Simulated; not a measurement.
# Cs6Se4O16H2, revPBE: a self-consistent calculation at fixed positions

Program: an electronic-structure code (development build), plane waves with its own PAW datasets. The cell is strained, with displaced atoms. It was generated, and needn't be a real material.

## Input

Lengths are in Å, energies in eV and positions fractional. Keys for the starting density, mixing and convergence are left out.

```yaml
crystal:
  lattice:
    - [5.166559, 9.425431, -0.243251]
    - [5.056497, -3.079212, 0.025198]
    - [3.072116, 0.192005, -7.992763]
  atoms:
    - { symbol: Cs, position: [0.001692, 0.009106, 0.989909] }
    - { symbol: Cs, position: [0.484429, 0.503325, 0.997412] }
    - { symbol: Cs, position: [0.098615, 0.317409, 0.377138] }
    - { symbol: Cs, position: [0.597143, 0.782302, 0.380036] }
    - { symbol: Cs, position: [0.3977, 0.195022, 0.60163] }
    - { symbol: Cs, position: [0.914611, 0.683039, 0.616015] }
    - { symbol: Se, position: [0.22176, 0.65163, 0.757858] }
    - { symbol: Se, position: [0.702674, 0.149886, 0.784907] }
    - { symbol: Se, position: [0.287561, 0.870988, 0.219401] }
    - { symbol: Se, position: [0.77554, 0.350815, 0.248817] }
    - { symbol: O, position: [0.350757, 0.626622, 0.305935] }
    - { symbol: O, position: [0.846957, 0.112678, 0.313519] }
    - { symbol: O, position: [0.362996, 0.666996, 0.683055] }
    - { symbol: O, position: [0.857926, 0.157073, 0.704569] }
    - { symbol: O, position: [0.160151, 0.865365, 0.677046] }
    - { symbol: O, position: [0.645311, 0.380673, 0.71081] }
    - { symbol: O, position: [0.131648, 0.848082, 0.306421] }
    - { symbol: O, position: [0.652323, 0.333739, 0.307658] }
    - { symbol: O, position: [0.194753, 0.57691, 0.002682] }
    - { symbol: O, position: [0.689331, 0.0785, 0.973772] }
    - { symbol: O, position: [0.303843, 0.912349, 0.029296] }
    - { symbol: O, position: [0.791664, 0.411572, 0.025501] }
    - { symbol: O, position: [0.14863, 0.420036, 0.731026] }
    - { symbol: O, position: [0.651385, 0.928209, 0.746713] }
    - { symbol: O, position: [0.349808, 0.047175, 0.262106] }
    - { symbol: O, position: [0.844724, 0.57295, 0.270858] }
    - { symbol: H, position: [0.251884, 0.754178, 0.003492] }
    - { symbol: H, position: [0.765148, 0.250282, 0.012962] }
kpoints:
  mp_grid: { grid: [2, 3, 3], shift: [0.0, 0.5, 0.0] }
magnetization:
  spin_polarized: false
scf:
  occupations: { method: cold, width: 0.0455 }
  lower_state_search: "off"
hamiltonian:
  pseudopotentials: { kind: paw }
  xc: revpbe
basis:
  ecutwfc: 420
```

## Result

- Free energy: -65073.3726 eV per cell, -2324.0490 eV per atom (its zero depends on the PAW datasets)
- Energy extrapolated to zero smearing: -65073.3726 eV per cell
- Valence electrons: 216
- k-points at the start of the run: 10
- Spin: not polarised

Electrons near each atom are the smooth valence density's integral over a sphere (radii in Å: Cs 1.40, Se 1.40, O 0.95, H 0.66). The spheres may overlap, only waves up to 11 Å⁻¹ are summed, and the values aren't ionic charges.

| Atom | Electrons |
|---|---|
| Cs 1 | 6.72 |
| Cs 2 | 6.73 |
| Cs 3 | 6.73 |
| Cs 4 | 6.73 |
| Cs 5 | 6.73 |
| Cs 6 | 6.72 |
| Se 7 | 18.90 |
| Se 8 | 19.83 |
| Se 9 | 20.05 |
| Se 10 | 20.19 |
| O 11 | 5.79 |
| O 12 | 5.78 |
| O 13 | 6.02 |
| O 14 | 5.81 |
| O 15 | 5.99 |
| O 16 | 5.94 |
| O 17 | 5.79 |
| O 18 | 6.74 |
| O 19 | 5.66 |
| O 20 | 6.05 |
| O 21 | 6.08 |
| O 22 | 5.86 |
| O 23 | 5.79 |
| O 24 | 5.95 |
| O 25 | 6.34 |
| O 26 | 5.92 |
| H 27 | 0.91 |
| H 28 | 0.99 |

Long-wave Fourier components of the smooth valence density, as its integral over the cell times exp(-iG·r), in electrons:

| h k l | d, Å | Re | Im |
|---|---|---|---|
| 1 0 0 | 10.434 | -3.01 | -1.15 |
| 0 0 1 | 7.962 | 5.70 | -1.53 |
| 1 0 1 | 7.206 | -2.61 | 0.30 |
| 1 0 -1 | 5.711 | -2.49 | 1.77 |
| 0 1 0 | 5.627 | 0.81 | 0.20 |
| 0 1 1 | 5.454 | 4.14 | -2.29 |
| 2 0 0 | 5.217 | -65.6 | -1.89 |
| 1 -1 0 | 5.210 | -63.2 | -1.27 |
| 1 1 1 | 4.938 | -35.1 | 1.41 |
| 2 0 1 | 4.932 | 15.7 | 1.33 |
| 1 -1 -1 | 4.736 | 18.2 | 2.16 |
| 1 1 0 | 4.731 | 55.8 | -1.58 |
| 2 -1 0 | 4.066 | 3.57 | -0.77 |
| 1 -1 1 | 4.060 | -42.1 | 1.19 |

This state isn't known to be the ground state.
